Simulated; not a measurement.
# Rh2Ge2, r2SCAN0: a self-consistent calculation at fixed positions

Program: an electronic-structure code (development build), plane waves with its own PAW datasets. The cell is a crystal's, with a point defect. It was generated, and needn't be a real material.

## Input

Lengths are in Å, energies in eV and positions fractional. Keys for the starting density, mixing and convergence are left out.

```yaml
crystal:
  lattice:
    - [0.044348, 3.903286, -0.032932]
    - [3.92432, 0.044348, -0.021517]
    - [2.011155, 2.014867, -5.027197]
  atoms:
    - { symbol: Rh, position: [0.731986, 0.236362, 0.495862] }
    - { symbol: Rh, position: [0.233839, 0.733694, 0.49227] }
    - { symbol: Ge, position: [0.385281, 0.350885, 0.257292] }
    - { symbol: Ge, position: [0.63427, 0.625372, 0.75979] }
kpoints:
  mp_grid: { grid: [3, 3, 3], shift: [0, 0, 0] }
magnetization:
  spin_polarized: false
scf:
  occupations: { method: methfessel_paxton, width: 0.0815 }
hamiltonian:
  pseudopotentials: { kind: paw }
  xc: r2scan0
basis:
  ecutwfc: 500
```

## Result

The hybrid ran on the mesh above. Its free energy and density were then corrected to a 5×5×4 mesh, by adding the change that an r2SCAN run showed between the two meshes.

- Free energy: -21432.1586 eV per cell, -5358.0396 eV per atom (its zero depends on the PAW datasets)
- Valence electrons: 62
- k-points at the start of the run: 14
- Spin: not polarised

Electrons near each atom are the smooth valence density's integral over a sphere (radii in Å: Rh 1.40, Ge 1.40). The spheres may overlap, only waves up to 11 Å⁻¹ are summed, and the values aren't ionic charges.

| Atom | Electrons |
|---|---|
| Rh 1 | 16.78 |
| Rh 2 | 16.78 |
| Ge 3 | 13.74 |
| Ge 4 | 13.46 |

Long-wave Fourier components of the smooth valence density, as its integral over the cell times exp(-iG·r), in electrons:

| h k l | d, Å | Re | Im |
|---|---|---|---|
| 0 0 1 | 4.999 | -28.4 | -1.09 |
| 0 1 1 | 3.666 | -15.8 | -0.28 |
| 1 0 1 | 3.656 | -15.1 | 1.70 |
| 0 1 0 | 3.639 | -13.9 | -1.06 |
| 1 0 0 | 3.615 | -15.1 | 0.89 |
| 1 1 1 | 2.798 | -1.12 | -5.58 |
| 1 -1 0 | 2.736 | -1.64 | -2.77 |
| 1 0 2 | 2.555 | 12.4 | -1.99 |
| 0 1 2 | 2.553 | 10.7 | -0.44 |
| 0 1 -1 | 2.527 | 13.0 | 1.66 |
| 1 0 -1 | 2.514 | 12.5 | -0.09 |
| 0 0 2 | 2.500 | 0.78 | 3.19 |
| 1 1 2 | 2.462 | 18.5 | 4.69 |
| 1 1 0 | 2.422 | 15.7 | 3.49 |

This state isn't known to be the ground state.
